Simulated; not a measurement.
# Sr4Sn2S8, r2SCAN: a self-consistent calculation at fixed positions

Program: an electronic-structure code (development build), plane waves with its own PAW datasets. The cell is disordered. It was generated, and needn't be a real material.

## Input

Lengths are in Å, energies in eV and positions fractional. Keys for the starting density, mixing and convergence are left out.

```yaml
crystal:
  lattice:
    - [7.288793, -0.396574, -1.656171]
    - [0.785514, 9.407965, 0.537238]
    - [0.761599, -0.241206, 5.573962]
  atoms:
    - { symbol: Sr, position: [0.251608, 0.157665, 0.964534] }
    - { symbol: Sr, position: [0.067883, 0.538203, 0.894196] }
    - { symbol: Sr, position: [0.562309, 0.458556, 0.828787] }
    - { symbol: Sr, position: [0.872894, 0.328176, 0.378483] }
    - { symbol: Sn, position: [0.352205, 0.804994, 0.032572] }
    - { symbol: Sn, position: [0.510543, 0.142123, 0.500952] }
    - { symbol: S, position: [0.961699, 0.767851, 0.401445] }
    - { symbol: S, position: [0.954844, 0.929572, 0.766607] }
    - { symbol: S, position: [0.284563, 0.910831, 0.504214] }
    - { symbol: S, position: [0.594643, 0.621096, 0.319724] }
    - { symbol: S, position: [0.375163, 0.402955, 0.310336] }
    - { symbol: S, position: [0.648064, 0.890098, 0.330698] }
    - { symbol: S, position: [0.273213, 0.642829, 0.454087] }
    - { symbol: S, position: [0.925521, 0.015642, 0.195703] }
kpoints:
  mp_grid: { grid: [3, 2, 3], shift: [0.5, 0.5, 0.0] }
magnetization:
  spin_polarized: false
scf:
  occupations: { method: gaussian, width: 0.2296 }
  lower_state_search: "off"
hamiltonian:
  pseudopotentials: { kind: paw }
  xc: r2scan
basis:
  ecutwfc: 500
```

## Result

- Free energy: -33545.7190 eV per cell, -2396.1228 eV per atom (its zero depends on the PAW datasets)
- Energy extrapolated to zero smearing: -33545.6312 eV per cell
- Valence electrons: 116
- k-points at the start of the run: 9
- Spin: not polarised

Electrons near each atom are the smooth valence density's integral over a sphere (radii in Å: Sr 1.40, Sn 1.40, S 1.32). The spheres may overlap, only waves up to 11 Å⁻¹ are summed, and the values aren't ionic charges.

| Atom | Electrons |
|---|---|
| Sr 1 | 7.99 |
| Sr 2 | 7.98 |
| Sr 3 | 7.99 |
| Sr 4 | 7.97 |
| Sn 5 | 12.02 |
| Sn 6 | 12.18 |
| S 7 | 5.09 |
| S 8 | 5.01 |
| S 9 | 5.11 |
| S 10 | 5.20 |
| S 11 | 5.25 |
| S 12 | 5.08 |
| S 13 | 5.21 |
| S 14 | 5.12 |

Long-wave Fourier components of the smooth valence density, as the integral over the cell of the density times exp(-iG·r), in electrons:

| h k l | d, Å | Re | Im |
|---|---|---|---|
| 0 1 0 | 9.452 | 4.22 | 5.29 |
| 1 0 0 | 7.457 | -12.6 | -13.6 |
| 1 1 0 | 5.905 | 7.85 | 1.14 |
| 1 -1 0 | 5.804 | -7.91 | -6.79 |
| 0 0 1 | 5.609 | -6.08 | -11.1 |
| 0 1 1 | 4.880 | -0.45 | 3.19 |
| 0 1 -1 | 4.769 | -7.80 | 10.8 |
| 0 2 0 | 4.726 | 0.98 | 2.86 |
| 1 0 -1 | 4.678 | 1.91 | -16.4 |
| 1 0 1 | 4.309 | 11.1 | -10.2 |
| 1 -1 -1 | 4.211 | -4.33 | 5.41 |
| 1 1 -1 | 4.175 | 6.91 | -13.5 |
| 1 2 0 | 4.024 | -0.30 | 11.5 |
| 1 1 1 | 3.966 | -1.38 | -13.9 |

This state isn't known to be the ground state.
